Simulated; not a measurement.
# Ho2Ag4, r2SCAN: a self-consistent calculation at fixed positions

Program: an electronic-structure code (development build), plane waves with its own PAW datasets. The cell is a known structure type with other elements put in, at an estimated volume. It was generated, and needn't be a real material.

## Input

Lengths are in Å, energies in eV and positions fractional. Keys for the starting density, mixing and convergence are left out.

```yaml
crystal:
  lattice:
    - [0.0, 3.07173352, 3.07173352]
    - [6.14346703, 0.0, 6.14346703]
    - [3.07173352, 3.07173352, 0.0]
  atoms:
    - { symbol: Ho, position: [0.0, 0.0, 0.0], spin: 4.0 }
    - { symbol: Ho, position: [0.0, 0.5, 0.0], spin: -4.0 }
    - { symbol: Ag, position: [0.25, 0.125, 0.25] }
    - { symbol: Ag, position: [0.25, 0.625, 0.25] }
    - { symbol: Ag, position: [0.75, 0.375, 0.75] }
    - { symbol: Ag, position: [0.75, 0.875, 0.75] }
kpoints:
  mp_grid: { grid: [5, 3, 5], shift: [0.0, 0.5, 0.0] }
magnetization:
  spin_polarized: true
scf:
  occupations: { method: gaussian, width: 0.0561 }
hamiltonian:
  pseudopotentials: { kind: paw }
  xc: r2scan
basis:
  ecutwfc: 500
```

## Result

- Free energy: -53075.5192 eV per cell, -8845.9199 eV per atom (its zero depends on the PAW datasets)
- Energy extrapolated to zero smearing: -53075.5173 eV per cell
- Valence electrons: 118
- k-points at the start of the run: 38 (the crystal's symmetry wasn't imposed)
- Spin: collinear
- Total spin moment of the cell: about 0.0 μB

Electrons near each atom are the smooth valence density's integral over a sphere (radii in Å: Ho 1.40, Ag 1.40). The spheres may overlap, only waves up to 11 Å⁻¹ are summed, and the values aren't ionic charges. The spin moments are the program's own, from other spheres that don't overlap.

| Atom | Electrons | Spin moment, μB |
|---|---|---|
| Ho 1 | 19.23 | 3.94 |
| Ho 2 | 19.23 | -3.94 |
| Ag 3 | 18.43 | 0.01 |
| Ag 4 | 18.43 | -0.01 |
| Ag 5 | 18.43 | -0.01 |
| Ag 6 | 18.43 | 0.01 |

Long-wave Fourier components of the smooth valence density, as its integral over the cell times exp(-iG·r), in electrons:

| h k l | d, Å | Re | Im |
|---|---|---|---|
| 1 0 0 | 3.547 | 29.7 | 0.00 |
| 0 0 1 | 3.547 | 29.7 | 0.00 |
| 1 2 1 | 3.547 | 29.7 | 0.00 |
| 0 2 0 | 3.547 | 29.7 | 0.00 |
| 1 0 1 | 3.072 | -24.0 | 0.00 |
| 0 2 1 | 3.072 | -24.0 | 0.00 |
| 1 2 0 | 3.072 | -24.0 | 0.00 |
| 1 0 -1 | 2.172 | 57.5 | 0.00 |
| 1 2 2 | 2.172 | 57.5 | 0.00 |
| 2 2 1 | 2.172 | 57.5 | 0.00 |
| 0 2 -1 | 2.172 | 57.5 | 0.00 |
| 1 -2 0 | 2.172 | 57.5 | 0.00 |
| 1 4 1 | 2.172 | 57.5 | 0.00 |
| 2 2 2 | 1.852 | 16.7 | 0.00 |

This state isn't known to be the ground state. An open f shell has many self-consistent states, and a run often ends in a higher one.
